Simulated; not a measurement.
# InKCs2F6, B3LYP5: a self-consistent calculation at fixed positions

Program: an electronic-structure code (development build), plane waves with its own PAW datasets. The cell is a known structure type with other elements put in, then strained and with its atoms displaced. It was generated, and needn't be a real material.

## Input

Lengths are in Å, energies in eV and positions fractional. Keys for the starting density, mixing and convergence are left out.

```yaml
crystal:
  lattice:
    - [-0.038995, 4.515087, 4.566389]
    - [4.534435, -0.014877, 4.542271]
    - [4.505524, 4.462058, 0.014034]
  atoms:
    - { symbol: In, position: [0.972073, 0.983633, 0.009176] }
    - { symbol: K, position: [0.537404, 0.480431, 0.468439] }
    - { symbol: Cs, position: [0.240332, 0.259887, 0.276098] }
    - { symbol: Cs, position: [0.72471, 0.773318, 0.787173] }
    - { symbol: F, position: [0.276429, 0.212939, 0.775659] }
    - { symbol: F, position: [0.787174, 0.784996, 0.243364] }
    - { symbol: F, position: [0.77824, 0.243914, 0.184884] }
    - { symbol: F, position: [0.198644, 0.751554, 0.818651] }
    - { symbol: F, position: [0.227671, 0.796663, 0.20954] }
    - { symbol: F, position: [0.762458, 0.22202, 0.717771] }
kpoints:
  mp_grid: { grid: [2, 2, 2], shift: [0, 0, 0] }
magnetization:
  spin_polarized: false
scf:
  occupations: { method: fermi_dirac }
hamiltonian:
  pseudopotentials: { kind: paw }
  xc: b3lyp5
basis:
  ecutwfc: 420
```

## Result

The hybrid ran on the mesh above. Its free energy and density were then corrected to a 4×4×4 mesh, by adding the change that a BLYP run showed between the two meshes.

- Free energy: -23378.6862 eV per cell, -2337.8686 eV per atom (its zero depends on the PAW datasets)
- Valence electrons: 82
- k-points at the start of the run: 8
- Spin: not polarised

Electrons near each atom are the smooth valence density's integral over a sphere (radii in Å: In 1.40, K 1.40, Cs 1.40, F 0.96). The spheres may overlap, only waves up to 11 Å⁻¹ are summed, and the values aren't ionic charges.

| Atom | Electrons |
|---|---|
| In 1 | 12.27 |
| K 2 | 8.04 |
| Cs 3 | 6.70 |
| Cs 4 | 6.71 |
| F 5 | 6.71 |
| F 6 | 6.88 |
| F 7 | 6.77 |
| F 8 | 6.78 |
| F 9 | 6.75 |
| F 10 | 6.75 |

Long-wave Fourier components of the smooth valence density, as its integral over the cell times exp(-iG·r), in electrons:

| h k l | d, Å | Re | Im |
|---|---|---|---|
| 1 0 0 | 5.273 | 7.71 | 3.46 |
| 0 1 0 | 5.235 | 9.97 | -0.09 |
| 1 1 1 | 5.212 | 5.79 | 0.94 |
| 0 0 1 | 5.191 | 10.7 | -2.03 |
| 1 1 0 | 4.547 | 18.3 | 4.95 |
| 0 1 1 | 4.539 | 19.5 | 7.15 |
| 1 0 1 | 4.495 | 18.4 | -3.97 |
| 1 -1 0 | 3.218 | 8.84 | -3.82 |
| 1 0 -1 | 3.216 | 10.1 | 0.19 |
| 2 1 1 | 3.211 | 9.35 | 5.69 |
| 1 2 1 | 3.209 | 8.51 | 4.76 |
| 0 1 -1 | 3.184 | 8.85 | 4.14 |
| 1 1 2 | 3.170 | 10.2 | -8.66 |
| 2 1 0 | 2.751 | 3.94 | 6.67 |

This state isn't known to be the ground state.
